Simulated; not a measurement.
# C15, PBE: a self-consistent calculation at fixed positions

Program: an electronic-structure code (development build), plane waves with its own PAW datasets. The cell is a crystal's, with a point defect. It was generated, and needn't be a real material.

## Input

Lengths are in Å, energies in eV and positions fractional. Keys for the starting density, mixing and convergence are left out.

```yaml
crystal:
  lattice:
    - [0.0, 3.54482082, 3.54482082]
    - [3.54482082, 0.0, 3.54482082]
    - [3.54482082, 3.54482082, 0.0]
  atoms:
    - { symbol: C, position: [0.0, 0.0, 0.5] }
    - { symbol: C, position: [0.0, 0.5, 0.0] }
    - { symbol: C, position: [0.0, 0.5, 0.5] }
    - { symbol: C, position: [0.5, 0.0, 0.0] }
    - { symbol: C, position: [0.5, 0.0, 0.5] }
    - { symbol: C, position: [0.5, 0.5, 0.0] }
    - { symbol: C, position: [0.5, 0.5, 0.5] }
    - { symbol: C, position: [0.125, 0.125, 0.125], spin: 0.75 }
    - { symbol: C, position: [0.125, 0.125, 0.625], spin: 0.75 }
    - { symbol: C, position: [0.125, 0.625, 0.125], spin: 0.75 }
    - { symbol: C, position: [0.125, 0.625, 0.625] }
    - { symbol: C, position: [0.625, 0.125, 0.125], spin: 0.75 }
    - { symbol: C, position: [0.625, 0.125, 0.625] }
    - { symbol: C, position: [0.625, 0.625, 0.125] }
    - { symbol: C, position: [0.625, 0.625, 0.625] }
kpoints:
  mp_grid: { grid: [5, 5, 5], shift: [0.0, 0.0, 0.0] }
magnetization:
  spin_polarized: true
scf:
  occupations: { method: fermi_dirac }
hamiltonian:
  pseudopotentials: { kind: paw }
  xc: pbe
basis:
  ecutwfc: 420
total_charge: -1
```

## Result

- Free energy: -3742.3946 eV per cell, -249.4930 eV per atom (its zero depends on the PAW datasets)
- Energy extrapolated to zero smearing: -3742.3452 eV per cell
- Valence electrons: 61
- k-points at the start of the run: 10
- Spin: collinear, with every site's spin moment under 0.01 μB

Electrons near each atom are the smooth valence density's integral over a sphere (radii in Å: C 1.06). The spheres may overlap, only waves up to 11 Å⁻¹ are summed, and the values aren't ionic charges.

| Atom | Electrons |
|---|---|
| C 1 | 4.78 |
| C 2 | 4.78 |
| C 3 | 4.78 |
| C 4 | 4.78 |
| C 5 | 4.78 |
| C 6 | 4.78 |
| C 7 | 4.79 |
| C 8 | 4.44 |
| C 9 | 4.44 |
| C 10 | 4.44 |
| C 11 | 4.79 |
| C 12 | 4.44 |
| C 13 | 4.79 |
| C 14 | 4.79 |
| C 15 | 4.79 |

Long-wave Fourier components of the smooth valence density, as its integral over the cell times exp(-iG·r), in electrons:

| h k l | d, Å | Re | Im |
|---|---|---|---|
| 0 0 1 | 4.093 | -2.76 | -0.03 |
| 0 1 0 | 4.093 | -2.76 | -0.03 |
| 1 0 0 | 4.093 | -2.76 | -0.03 |
| 1 1 1 | 4.093 | -2.76 | 0.03 |
| 0 1 1 | 3.545 | -2.57 | 0.00 |
| 1 0 1 | 3.545 | -2.57 | 0.00 |
| 1 1 0 | 3.545 | -2.57 | 0.00 |
| 0 1 -1 | 2.507 | -1.77 | 0.00 |
| 1 0 -1 | 2.507 | -1.77 | 0.00 |
| 1 1 2 | 2.507 | -1.77 | 0.00 |
| 1 2 1 | 2.507 | -1.77 | 0.00 |
| 1 -1 0 | 2.507 | -1.77 | 0.00 |
| 2 1 1 | 2.507 | -1.77 | 0.00 |
| 0 2 1 | 2.138 | -1.40 | 0.09 |

This state isn't known to be the ground state.
